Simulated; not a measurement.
# Si3Ca, r2SCAN: a self-consistent calculation at fixed positions

Program: an electronic-structure code (development build), plane waves with its own PAW datasets. The cell is a crystal's, with a point defect. It was generated, and needn't be a real material.

## Input

Lengths are in Å, energies in eV and positions fractional. Keys for the starting density, mixing and convergence are left out.

```yaml
crystal:
  lattice:
    - [4.240409, 0.01, -0.027936]
    - [0.01, 4.176886, -0.065754]
    - [-0.027936, -0.065754, 4.220429]
  atoms:
    - { symbol: Si, position: [0.96943, 0.006159, 0.007016] }
    - { symbol: Ca, position: [0.003515, 0.473222, 0.497526] }
    - { symbol: Si, position: [0.51471, 0.008851, 0.523999] }
    - { symbol: Si, position: [0.49113, 0.484256, 0.005296] }
kpoints:
  mp_grid: { grid: [4, 4, 4], shift: [0.5, 0.0, 0.0] }
magnetization:
  spin_polarized: false
scf:
  occupations: { method: methfessel_paxton, width: 0.0381 }
  lower_state_search: "off"
hamiltonian:
  pseudopotentials: { kind: paw }
  xc: r2scan
basis:
  ecutwfc: 500
```

## Result

- Free energy: -3738.3018 eV per cell, -934.5754 eV per atom (its zero depends on the PAW datasets)
- Energy extrapolated to zero smearing: -3738.3018 eV per cell
- Valence electrons: 22
- k-points at the start of the run: 32
- Spin: not polarised

Electrons near each atom are the smooth valence density's integral over a sphere (radii in Å: Si 1.40, Ca 1.40). The spheres may overlap, only waves up to 11 Å⁻¹ are summed, and the values aren't ionic charges.

| Atom | Electrons |
|---|---|
| Si 1 | 3.08 |
| Ca 2 | 8.69 |
| Si 3 | 3.08 |
| Si 4 | 3.07 |

Long-wave Fourier components of the smooth valence density, as the integral over the cell of the density times exp(-iG·r), in electrons:

| h k l | d, Å | Re | Im |
|---|---|---|---|
| 1 0 0 | 4.240 | 5.07 | 0.31 |
| 0 0 1 | 4.219 | -5.08 | 0.03 |
| 0 1 0 | 4.175 | -4.98 | -1.61 |
| 0 1 -1 | 3.015 | 4.51 | 0.62 |
| 1 0 -1 | 3.010 | -4.58 | 0.44 |
| 1 1 0 | 2.982 | -4.49 | -0.34 |
| 1 0 1 | 2.971 | -4.56 | -0.09 |
| 1 -1 0 | 2.969 | -4.47 | 1.29 |
| 0 1 1 | 2.922 | 4.42 | 1.06 |
| 1 1 -1 | 2.472 | 5.97 | 0.79 |
| 1 -1 1 | 2.443 | 5.76 | -0.82 |
| 1 -1 -1 | 2.413 | 5.56 | -0.77 |
| 1 1 1 | 2.400 | 5.48 | 0.68 |
| 2 0 0 | 2.120 | 4.09 | -0.11 |

This state isn't known to be the ground state.
